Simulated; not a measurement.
# Hf2Si2Se2, PBE: a self-consistent calculation at fixed positions

Program: an electronic-structure code (development build), plane waves with its own PAW datasets. The cell is disordered. It was generated, and needn't be a real material.

## Input

Lengths are in Å, energies in eV and positions fractional. Keys for the starting density, mixing and convergence are left out.

```yaml
crystal:
  lattice:
    - [5.098204, -0.008879, 1.267652]
    - [0.439091, 4.682745, 0.077705]
    - [0.479557, -0.695487, 5.307874]
  atoms:
    - { symbol: Hf, position: [0.032818, 0.771324, 0.012822] }
    - { symbol: Hf, position: [0.607883, 0.329692, 0.047267] }
    - { symbol: Si, position: [0.377662, 0.884782, 0.295925] }
    - { symbol: Si, position: [0.16324, 0.202529, 0.707235] }
    - { symbol: Se, position: [0.623855, 0.943521, 0.602673] }
    - { symbol: Se, position: [0.03215, 0.579076, 0.491605] }
kpoints:
  mp_grid: { grid: [4, 4, 4], shift: [0.0, 0.0, 0.5] }
magnetization:
  spin_polarized: false
scf:
  occupations: { method: fermi_dirac }
  lower_state_search: "off"
hamiltonian:
  pseudopotentials: { kind: paw }
  xc: pbe
basis:
  ecutwfc: 420
```

## Result

- Free energy: -43650.9224 eV per cell, -7275.1537 eV per atom (its zero depends on the PAW datasets)
- Energy extrapolated to zero smearing: -43650.8531 eV per cell
- Valence electrons: 92
- k-points at the start of the run: 32
- Spin: not polarised

Electrons near each atom are the smooth valence density's integral over a sphere (radii in Å: Hf 1.40, Si 1.40, Se 1.40). The spheres may overlap, only waves up to 11 Å⁻¹ are summed, and the values aren't ionic charges.

| Atom | Electrons |
|---|---|
| Hf 1 | 23.91 |
| Hf 2 | 23.85 |
| Si 3 | 3.61 |
| Si 4 | 3.55 |
| Se 5 | 15.18 |
| Se 6 | 15.26 |

Long-wave Fourier components of the smooth valence density, as its integral over the cell times exp(-iG·r), in electrons:

| h k l | d, Å | Re | Im |
|---|---|---|---|
| 0 0 1 | 5.031 | 17.2 | -0.70 |
| 1 0 0 | 4.923 | 7.55 | 12.2 |
| 0 1 0 | 4.636 | -4.15 | 12.8 |
| 1 0 1 | 4.324 | -2.16 | 4.02 |
| 0 1 -1 | 3.681 | -2.30 | -15.3 |
| 1 1 0 | 3.628 | 2.78 | 35.3 |
| 0 1 1 | 3.190 | -8.03 | 2.97 |
| 1 -1 1 | 3.169 | -3.02 | -38.5 |
| 1 -1 0 | 3.168 | -20.0 | -28.3 |
| 1 1 1 | 3.155 | 39.2 | 1.45 |
| 1 0 -1 | 3.042 | 1.37 | 4.72 |
| 1 1 -1 | 2.768 | 34.8 | 22.2 |
| 1 0 2 | 2.629 | 24.8 | 17.9 |
| 2 0 1 | 2.582 | 10.2 | -11.8 |

This state isn't known to be the ground state.
